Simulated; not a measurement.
# H2Cl2, a composed functional: a self-consistent calculation at fixed positions

Program: an electronic-structure code (development build), plane waves with its own PAW datasets. The cell is a known structure type with other elements put in, at an estimated volume. It was generated, and needn't be a real material.

## Input

Lengths are in Å, energies in eV and positions fractional. Keys for the starting density, mixing and convergence are left out.

```yaml
crystal:
  lattice:
    - [-2.633645, 0.0, 2.962851]
    - [0.0, -5.435766, 0.0]
    - [2.633645, 0.0, 2.962851]
  atoms:
    - { symbol: H, position: [0.925, 0.821, 0.075] }
    - { symbol: H, position: [0.075, 0.321, 0.925] }
    - { symbol: Cl, position: [0.75, 0.0, 0.25] }
    - { symbol: Cl, position: [0.25, 0.5, 0.75] }
kpoints:
  mp_grid: { grid: [3, 2, 3], shift: [0, 0, 0] }
magnetization:
  spin_polarized: false
scf:
  occupations: { method: fermi_dirac }
hamiltonian:
  pseudopotentials: { kind: paw }
  xc: { exchange: pbe, correlation: pbe, exx: { coeff: 0.187 } }
basis:
  ecutwfc: 420
```

## Result

The hybrid ran on the mesh above. Its free energy and density were then corrected to a 5×4×5 mesh, by adding the change that a PBE run showed between the two meshes.

- Free energy: -2194.0348 eV per cell, -548.5087 eV per atom (its zero depends on the PAW datasets)
- Valence electrons: 16
- k-points at the start of the run: 8
- Spin: not polarised

Electrons near each atom are the smooth valence density's integral over a sphere (radii in Å: H 0.66, Cl 1.28). The spheres may overlap, only waves up to 11 Å⁻¹ are summed, and the values aren't ionic charges.

| Atom | Electrons |
|---|---|
| H 1 | 0.69 |
| H 2 | 0.69 |
| Cl 3 | 6.30 |
| Cl 4 | 6.30 |

Long-wave Fourier components of the smooth valence density, as its integral over the cell times exp(-iG·r), in electrons:

| h k l | d, Å | Re | Im |
|---|---|---|---|
| 0 0 1 | 3.937 | 1.19 | 0.00 |
| 1 0 0 | 3.937 | 1.19 | 0.00 |
| 0 1 1 | 3.188 | 0.52 | -7.81 |
| 0 1 -1 | 3.188 | -0.52 | 7.81 |
| 1 1 0 | 3.188 | -0.52 | 7.81 |
| 1 -1 0 | 3.188 | 0.52 | 7.81 |
| 1 0 1 | 2.963 | 7.70 | 0.00 |
| 0 2 0 | 2.718 | 5.50 | 0.91 |
| 1 0 -1 | 2.634 | -5.19 | 0.00 |
| 1 1 -1 | 2.370 | -0.48 | 0.44 |
| 1 -1 -1 | 2.370 | 0.48 | 0.44 |
| 0 2 1 | 2.237 | -0.38 | 0.44 |
| 0 2 -1 | 2.237 | -0.38 | 0.44 |
| 1 2 0 | 2.237 | -0.38 | 0.44 |

This state isn't known to be the ground state.
